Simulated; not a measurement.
# S4HgCu2, PBE: a self-consistent calculation at fixed positions

Program: an electronic-structure code (development build), plane waves with its own PAW datasets. The cell is a crystal's, with a point defect. It was generated, and needn't be a real material.

## Input

Lengths are in Å, energies in eV and positions fractional. Keys for the starting density, mixing and convergence are left out.

```yaml
crystal:
  lattice:
    - [0.014645, 5.618, -0.164154]
    - [5.576115, 0.014645, -0.051641]
    - [2.844987, 2.974011, -5.618797]
  atoms:
    - { symbol: S, position: [0.408183, 0.419318, 0.713823] }
    - { symbol: S, position: [0.580456, 0.094246, 0.264692] }
    - { symbol: S, position: [0.84896, 0.840258, 0.740364] }
    - { symbol: S, position: [0.121856, 0.629842, 0.23815] }
    - { symbol: Hg, position: [0.020657, 0.98296, 0.01736] }
    - { symbol: Cu, position: [0.769544, 0.303361, 0.463898] }
    - { symbol: Cu, position: [0.318913, 0.780755, 0.461381] }
kpoints:
  mp_grid: { grid: [4, 4, 3], shift: [0.0, 0.0, 0.0] }
magnetization:
  spin_polarized: false
scf:
  occupations: { method: cold, width: 0.0228 }
  lower_state_search: "off"
hamiltonian:
  pseudopotentials: { kind: paw }
  xc: pbe
basis:
  ecutwfc: 420
```

## Result

- Free energy: -30668.5927 eV per cell, -4381.2275 eV per atom (its zero depends on the PAW datasets)
- Energy extrapolated to zero smearing: -30668.5927 eV per cell
- Valence electrons: 82
- k-points at the start of the run: 26
- Spin: not polarised

Electrons near each atom are the smooth valence density's integral over a sphere (radii in Å: S 1.32, Hg 1.40, Cu 1.40). The spheres may overlap, only waves up to 11 Å⁻¹ are summed, and the values aren't ionic charges.

| Atom | Electrons |
|---|---|
| S 1 | 5.18 |
| S 2 | 5.74 |
| S 3 | 4.96 |
| S 4 | 5.45 |
| Hg 5 | 18.70 |
| Cu 6 | 18.47 |
| Cu 7 | 19.06 |

Long-wave Fourier components of the smooth valence density, as its integral over the cell times exp(-iG·r), in electrons:

| h k l | d, Å | Re | Im |
|---|---|---|---|
| 0 0 1 | 5.503 | -18.1 | -9.95 |
| 1 0 1 | 5.120 | 20.2 | -4.64 |
| 0 1 1 | 5.010 | 18.4 | -1.40 |
| 0 1 0 | 4.938 | 13.1 | 4.73 |
| 1 0 0 | 4.886 | 9.40 | -0.39 |
| 1 1 1 | 3.964 | -15.4 | 8.78 |
| 1 -1 0 | 3.946 | -16.6 | -3.55 |
| 1 1 2 | 3.301 | 45.6 | -16.8 |
| 1 -1 1 | 3.250 | 39.7 | 13.5 |
| 1 -1 -1 | 3.166 | 40.5 | -19.8 |
| 1 0 2 | 3.155 | 8.05 | -5.41 |
| 1 1 0 | 3.138 | 37.0 | -5.33 |
| 0 1 2 | 3.091 | 10.7 | -1.97 |
| 0 1 -1 | 3.040 | 14.4 | 3.54 |

This state isn't known to be the ground state.
